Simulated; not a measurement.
# H8Ru2Mg3Tl, r2SCAN: a self-consistent calculation at fixed positions

Program: an electronic-structure code (development build), plane waves with its own PAW datasets. The cell is a crystal's, with a point defect. It was generated, and needn't be a real material.

## Input

Lengths are in Å, energies in eV and positions fractional. Keys for the starting density, mixing and convergence are left out.

```yaml
crystal:
  lattice:
    - [3.561427, 4.379615, 0.074286]
    - [3.605715, -4.416501, -0.037656]
    - [-0.025222, -0.064196, -4.95278]
  atoms:
    - { symbol: H, position: [0.272774, 0.719976, 0.518992] }
    - { symbol: H, position: [0.73604, 0.283244, 0.017628] }
    - { symbol: H, position: [0.728282, 0.284219, 0.47259] }
    - { symbol: H, position: [0.273605, 0.736384, 0.990471] }
    - { symbol: Ru, position: [0.135935, 0.868418, 0.768241] }
    - { symbol: Ru, position: [0.871928, 0.130708, 0.247164] }
    - { symbol: H, position: [0.887015, 0.666567, 0.761767] }
    - { symbol: H, position: [0.126377, 0.348296, 0.249915] }
    - { symbol: H, position: [0.657176, 0.871951, 0.262503] }
    - { symbol: H, position: [0.340307, 0.116044, 0.759056] }
    - { symbol: Mg, position: [0.655975, 0.930875, 0.742476] }
    - { symbol: Mg, position: [0.35334, 0.056038, 0.267314] }
    - { symbol: Mg, position: [0.949815, 0.642887, 0.247285] }
    - { symbol: Tl, position: [0.067872, 0.350371, 0.743804] }
kpoints:
  mp_grid: { grid: [3, 3, 4], shift: [0.5, 0.0, 0.0] }
magnetization:
  spin_polarized: false
scf:
  occupations: { method: fermi_dirac, width: 0.0133 }
  lower_state_search: "off"
hamiltonian:
  pseudopotentials: { kind: paw }
  xc: r2scan
total_charge: 2
basis:
  ecutwfc: 500
```

## Result

- Free energy: -29164.9900 eV per cell, -2083.2136 eV per atom (its zero depends on the PAW datasets)
- Energy extrapolated to zero smearing: -29164.9879 eV per cell
- Valence electrons: 81
- k-points at the start of the run: 19
- Spin: not polarised

Electrons near each atom are the smooth valence density's integral over a sphere (radii in Å: H 0.66, Ru 1.40, Mg 1.40, Tl 1.40). The spheres may overlap, only waves up to 11 Å⁻¹ are summed, and the values aren't ionic charges.

| Atom | Electrons |
|---|---|
| H 1 | 0.63 |
| H 2 | 0.65 |
| H 3 | 0.64 |
| H 4 | 0.70 |
| Ru 5 | 15.48 |
| Ru 6 | 15.33 |
| H 7 | 0.71 |
| H 8 | 0.68 |
| H 9 | 0.67 |
| H 10 | 0.70 |
| Mg 11 | 8.77 |
| Mg 12 | 8.79 |
| Mg 13 | 8.81 |
| Tl 14 | 11.20 |

Long-wave Fourier components of the smooth valence density, as its integral over the cell times exp(-iG·r), in electrons:

| h k l | d, Å | Re | Im |
|---|---|---|---|
| 0 1 0 | 5.584 | 22.8 | -0.84 |
| 1 0 0 | 5.527 | 26.1 | -1.87 |
| 0 0 1 | 4.951 | 0.29 | 1.34 |
| 1 -1 0 | 4.397 | -13.2 | 1.78 |
| 1 0 -1 | 3.733 | -9.16 | -0.59 |
| 0 1 1 | 3.720 | -10.3 | 0.98 |
| 0 1 -1 | 3.690 | 10.4 | 1.62 |
| 1 0 1 | 3.644 | 12.2 | -0.19 |
| 1 1 0 | 3.583 | -4.03 | -0.53 |
| 1 -1 -1 | 3.330 | 5.11 | -2.72 |
| 1 -1 1 | 3.246 | -4.89 | 0.35 |
| 1 1 -1 | 2.917 | 2.48 | 0.54 |
| 1 1 1 | 2.889 | 2.02 | 0.14 |
| 0 2 0 | 2.792 | 1.89 | 0.57 |

This state isn't known to be the ground state.
